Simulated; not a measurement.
# Sb4Zr4Pd4, r2SCAN: a self-consistent calculation at fixed positions

Program: an electronic-structure code (development build), plane waves with its own PAW datasets. The cell is strained, with displaced atoms. It was generated, and needn't be a real material.

## Input

Lengths are in Å, energies in eV and positions fractional. Keys for the starting density, mixing and convergence are left out.

```yaml
crystal:
  lattice:
    - [6.924271, -0.109167, 0.010782]
    - [-0.068714, 4.433101, -0.051463]
    - [0.012453, -0.094432, 8.165189]
  atoms:
    - { symbol: Sb, position: [0.263967, 0.248398, 0.100936] }
    - { symbol: Sb, position: [0.231945, 0.768385, 0.600349] }
    - { symbol: Sb, position: [0.765438, 0.25925, 0.381498] }
    - { symbol: Sb, position: [0.749532, 0.746582, 0.902574] }
    - { symbol: Zr, position: [0.534127, 0.232698, 0.697308] }
    - { symbol: Zr, position: [0.987609, 0.79013, 0.20465] }
    - { symbol: Zr, position: [0.017714, 0.25458, 0.809547] }
    - { symbol: Zr, position: [0.482061, 0.771636, 0.314813] }
    - { symbol: Pd, position: [0.665944, 0.251557, 0.063883] }
    - { symbol: Pd, position: [0.852166, 0.757037, 0.562342] }
    - { symbol: Pd, position: [0.156677, 0.250163, 0.434004] }
    - { symbol: Pd, position: [0.335141, 0.758219, 0.932898] }
kpoints:
  mp_grid: { grid: [3, 4, 3], shift: [0.0, 0.0, 0.5] }
magnetization:
  spin_polarized: false
scf:
  occupations: { method: fermi_dirac, width: 0.0109 }
  lower_state_search: "off"
hamiltonian:
  pseudopotentials: { kind: paw }
  xc: r2scan
basis:
  ecutwfc: 500
```

## Result

- Free energy: -70728.4949 eV per cell, -5894.0412 eV per atom (its zero depends on the PAW datasets)
- Energy extrapolated to zero smearing: -70728.4938 eV per cell
- Valence electrons: 180
- k-points at the start of the run: 19
- Spin: not polarised

Electrons near each atom are the smooth valence density's integral over a sphere (radii in Å: Sb 1.40, Zr 1.40, Pd 1.40). The spheres may overlap, only waves up to 11 Å⁻¹ are summed, and the values aren't ionic charges.

| Atom | Electrons |
|---|---|
| Sb 1 | 13.33 |
| Sb 2 | 13.34 |
| Sb 3 | 13.35 |
| Sb 4 | 13.33 |
| Zr 5 | 9.80 |
| Zr 6 | 9.90 |
| Zr 7 | 9.86 |
| Zr 8 | 9.85 |
| Pd 9 | 17.44 |
| Pd 10 | 17.40 |
| Pd 11 | 17.43 |
| Pd 12 | 17.38 |

Long-wave Fourier components of the smooth valence density, as its integral over the cell times exp(-iG·r), in electrons:

| h k l | d, Å | Re | Im |
|---|---|---|---|
| 0 0 1 | 8.164 | 0.21 | -1.52 |
| 1 0 0 | 6.922 | 4.09 | 0.29 |
| 1 0 1 | 5.286 | -20.5 | 1.30 |
| 1 0 -1 | 5.273 | -22.0 | 1.02 |
| 0 1 0 | 4.431 | 5.74 | -0.36 |
| 0 0 2 | 4.082 | 26.1 | 3.20 |
| 0 1 -1 | 3.932 | 18.8 | -1.41 |
| 0 1 1 | 3.857 | -20.6 | -2.74 |
| 1 -1 0 | 3.786 | -2.12 | -3.41 |
| 1 1 0 | 3.680 | 2.04 | -0.88 |
| 1 0 2 | 3.520 | -3.38 | -1.55 |
| 1 0 -2 | 3.512 | 4.84 | -2.28 |
| 1 -1 1 | 3.462 | -5.62 | -1.60 |
| 2 0 0 | 3.461 | -34.3 | 0.20 |

This state isn't known to be the ground state.
